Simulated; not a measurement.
# Ca2Al2F10, PBE: a self-consistent calculation at fixed positions

Program: an electronic-structure code (development build), plane waves with its own PAW datasets. The cell is disordered. It was generated, and needn't be a real material.

## Input

Lengths are in Å, energies in eV and positions fractional. Keys for the starting density, mixing and convergence are left out.

```yaml
crystal:
  lattice:
    - [5.314783, 0.876448, -0.382464]
    - [-0.723681, 5.914568, 0.497045]
    - [-0.787609, -1.521538, 6.483736]
  atoms:
    - { symbol: Ca, position: [0.442483, 0.367503, 0.720112] }
    - { symbol: Ca, position: [0.874212, 0.053711, 0.427654] }
    - { symbol: Al, position: [0.941801, 0.103288, 0.960943] }
    - { symbol: Al, position: [0.471968, 0.665034, 0.170901] }
    - { symbol: F, position: [0.960014, 0.443955, 0.793907] }
    - { symbol: F, position: [0.332044, 0.974498, 0.87073] }
    - { symbol: F, position: [0.490866, 0.178503, 0.10442] }
    - { symbol: F, position: [0.286901, 0.774524, 0.565018] }
    - { symbol: F, position: [0.80336, 0.715983, 0.88989] }
    - { symbol: F, position: [0.887529, 0.441812, 0.227879] }
    - { symbol: F, position: [0.594926, 0.914238, 0.720166] }
    - { symbol: F, position: [0.102696, 0.727366, 0.777103] }
    - { symbol: F, position: [0.317443, 0.033297, 0.272175] }
    - { symbol: F, position: [0.669444, 0.669176, 0.528091] }
kpoints:
  mp_grid: { grid: [4, 3, 3], shift: [0.5, 0.0, 0.0] }
magnetization:
  spin_polarized: false
scf:
  occupations: { method: fermi_dirac }
  lower_state_search: "off"
hamiltonian:
  pseudopotentials: { kind: paw }
  xc: pbe
basis:
  ecutwfc: 420
```

## Result

- Free energy: -12780.4975 eV per cell, -912.8927 eV per atom (its zero depends on the PAW datasets)
- Energy extrapolated to zero smearing: -12780.3724 eV per cell
- Valence electrons: 96
- k-points at the start of the run: 18
- Spin: not polarised

Electrons near each atom are the smooth valence density's integral over a sphere (radii in Å: Ca 1.40, Al 1.40, F 0.96). The spheres may overlap, only waves up to 11 Å⁻¹ are summed, and the values aren't ionic charges.

| Atom | Electrons |
|---|---|
| Ca 1 | 8.18 |
| Ca 2 | 8.17 |
| Al 3 | 1.40 |
| Al 4 | 1.42 |
| F 5 | 6.59 |
| F 6 | 6.58 |
| F 7 | 6.60 |
| F 8 | 6.58 |
| F 9 | 6.58 |
| F 10 | 6.58 |
| F 11 | 6.59 |
| F 12 | 6.53 |
| F 13 | 6.62 |
| F 14 | 6.60 |

Long-wave Fourier components of the smooth valence density, as its integral over the cell times exp(-iG·r), in electrons:

| h k l | d, Å | Re | Im |
|---|---|---|---|
| 0 0 1 | 6.489 | -2.16 | 18.4 |
| 0 1 0 | 5.929 | 7.09 | 9.78 |
| 1 0 0 | 5.267 | -5.73 | 2.22 |
| 0 1 -1 | 4.678 | 15.7 | -1.26 |
| 1 0 -1 | 4.611 | -2.48 | -0.37 |
| 0 1 1 | 4.127 | -18.4 | -14.0 |
| 1 1 0 | 3.951 | -13.6 | -7.14 |
| 1 -1 0 | 3.924 | -11.5 | -14.8 |
| 1 1 -1 | 3.820 | -5.69 | 7.45 |
| 1 0 1 | 3.712 | 3.03 | -4.27 |
| 1 -1 -1 | 3.483 | -4.05 | -14.2 |
| 1 -1 1 | 3.245 | -8.23 | -14.9 |
| 0 0 2 | 3.245 | -16.5 | 4.73 |
| 1 0 -2 | 3.079 | 0.16 | -9.05 |

This state isn't known to be the ground state.
